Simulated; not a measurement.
# SiCl6, PBE: a self-consistent calculation at fixed positions

Program: an electronic-structure code (development build), plane waves with its own PAW datasets. The cell is a crystal's, with a point defect. It was generated, and needn't be a real material.

## Input

Lengths are in Å, energies in eV and positions fractional. Keys for the starting density, mixing and convergence are left out.

```yaml
crystal:
  lattice:
    - [6.428836, -0.047328, 0.016624]
    - [-3.255405, 5.527742, 0.007775]
    - [0.017877, 0.019976, 6.931534]
  atoms:
    - { symbol: Si, position: [0.659312, 0.327561, 0.751939] }
    - { symbol: Cl, position: [0.335284, 0.0005, 0.251529] }
    - { symbol: Cl, position: [0.333013, 0.338963, 0.749171] }
    - { symbol: Cl, position: [0.002997, 0.33652, 0.252435] }
    - { symbol: Cl, position: [0.66951, 0.999656, 0.747784] }
    - { symbol: Cl, position: [0.661619, 0.659961, 0.24831] }
    - { symbol: Cl, position: [0.001691, 0.668863, 0.749472] }
kpoints:
  mp_grid: { grid: [3, 3, 3], shift: [0.5, 0.0, 0.5] }
magnetization:
  spin_polarized: false
scf:
  occupations: { method: gaussian, width: 0.2643 }
  lower_state_search: "off"
hamiltonian:
  pseudopotentials: { kind: paw }
  xc: pbe
basis:
  ecutwfc: 420
```

## Result

- Free energy: -7113.1953 eV per cell, -1016.1708 eV per atom (its zero depends on the PAW datasets)
- Energy extrapolated to zero smearing: -7113.0443 eV per cell
- Valence electrons: 46
- k-points at the start of the run: 14
- Spin: not polarised

Electrons near each atom are the smooth valence density's integral over a sphere (radii in Å: Si 1.40, Cl 1.28). The spheres may overlap, only waves up to 11 Å⁻¹ are summed, and the values aren't ionic charges.

| Atom | Electrons |
|---|---|
| Si 1 | 3.27 |
| Cl 2 | 5.91 |
| Cl 3 | 6.12 |
| Cl 4 | 5.91 |
| Cl 5 | 6.12 |
| Cl 6 | 5.91 |
| Cl 7 | 6.11 |

Long-wave Fourier components of the smooth valence density, as its integral over the cell times exp(-iG·r), in electrons:

| h k l | d, Å | Re | Im |
|---|---|---|---|
| 0 0 1 | 6.931 | -0.19 | 2.23 |
| 1 -1 0 | 5.587 | -1.11 | -1.85 |
| 1 0 0 | 5.515 | -1.37 | 1.80 |
| 0 1 0 | 5.504 | -1.51 | -1.99 |
| 1 -1 1 | 4.353 | 1.49 | -0.86 |
| 1 -1 -1 | 4.347 | -1.24 | 0.69 |
| 1 0 1 | 4.332 | -1.75 | -0.64 |
| 0 1 1 | 4.322 | 1.32 | -0.60 |
| 1 0 -1 | 4.300 | 1.62 | 0.77 |
| 0 1 -1 | 4.298 | -1.49 | 0.80 |
| 0 0 2 | 3.466 | -25.6 | -0.03 |
| 2 -1 0 | 3.214 | -10.4 | 0.09 |
| 1 -2 0 | 3.207 | -10.7 | -0.07 |
| 1 1 0 | 3.166 | -9.93 | 0.15 |

This state isn't known to be the ground state.
